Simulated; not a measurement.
# Ca2CuS3, HSE06: a self-consistent calculation at fixed positions

Program: an electronic-structure code (development build), plane waves with its own PAW datasets. The cell is a known structure type with other elements put in, at an estimated volume. It was generated, and needn't be a real material.

## Input

Lengths are in Å, energies in eV and positions fractional. Keys for the starting density, mixing and convergence are left out.

```yaml
crystal:
  lattice:
    - [0.0, 0.0, 3.730476]
    - [0.0, -4.325704, 0.0]
    - [7.004801, 2.162852, -1.865238]
  atoms:
    - { symbol: Ca, position: [0.65, 0.15, 0.3] }
    - { symbol: Ca, position: [0.35, 0.85, 0.7] }
    - { symbol: Cu, position: [0.0, 0.5, 0.0], spin: 1.0 }
    - { symbol: S, position: [0.84, 0.34, 0.68] }
    - { symbol: S, position: [0.16, 0.66, 0.32] }
    - { symbol: S, position: [0.0, 0.0, 0.0] }
kpoints:
  mp_grid: { grid: [3, 3, 2], shift: [0, 0, 0] }
magnetization:
  spin_polarized: true
scf:
  occupations: { method: fermi_dirac }
hamiltonian:
  pseudopotentials: { kind: paw }
  xc: hse06
basis:
  ecutwfc: 420
```

## Result

The hybrid ran on the mesh above. Its free energy and density were then corrected to a 5×4×3 mesh, by adding the change that a PBE run showed between the two meshes.

- Free energy: -12975.5547 eV per cell, -2162.5924 eV per atom (its zero depends on the PAW datasets)
- Valence electrons: 57
- k-points at the start of the run: 10
- Spin: collinear
- Total spin moment of the cell: about 0.3 μB

Electrons near each atom are the smooth valence density's integral over a sphere (radii in Å: Ca 1.40, Cu 1.40, S 1.32). The spheres may overlap, only waves up to 11 Å⁻¹ are summed, and the values aren't ionic charges. The spin moments are the program's own, from other spheres that don't overlap.

| Atom | Electrons | Spin moment, μB |
|---|---|---|
| Ca 1 | 8.50 | 0.00 |
| Ca 2 | 8.50 | 0.00 |
| Cu 3 | 19.09 | 0.16 |
| S 4 | 5.50 | 0.03 |
| S 5 | 5.50 | 0.03 |
| S 6 | 5.66 | 0.04 |

Long-wave Fourier components of the smooth valence density, as its integral over the cell times exp(-iG·r), in electrons:

| h k l | d, Å | Re | Im |
|---|---|---|---|
| 0 0 1 | 7.005 | 13.3 | 0.00 |
| 0 1 0 | 4.133 | -8.28 | 0.00 |
| 0 1 -1 | 4.133 | -8.29 | 0.00 |
| 1 0 0 | 3.605 | 15.3 | 0.00 |
| 1 0 -1 | 3.605 | 15.3 | 0.00 |
| 0 0 2 | 3.502 | 4.25 | 0.00 |
| 0 1 1 | 3.173 | -17.1 | 0.00 |
| 0 1 -2 | 3.173 | -17.1 | 0.00 |
| 1 0 1 | 2.915 | 22.3 | 0.00 |
| 1 0 -2 | 2.915 | 22.3 | 0.00 |
| 1 1 -1 | 2.825 | -27.1 | 0.00 |
| 1 -1 0 | 2.825 | -27.1 | 0.00 |
| 1 1 0 | 2.620 | -6.79 | 0.00 |
| 1 1 -2 | 2.620 | -6.80 | 0.00 |

This state isn't known to be the ground state.
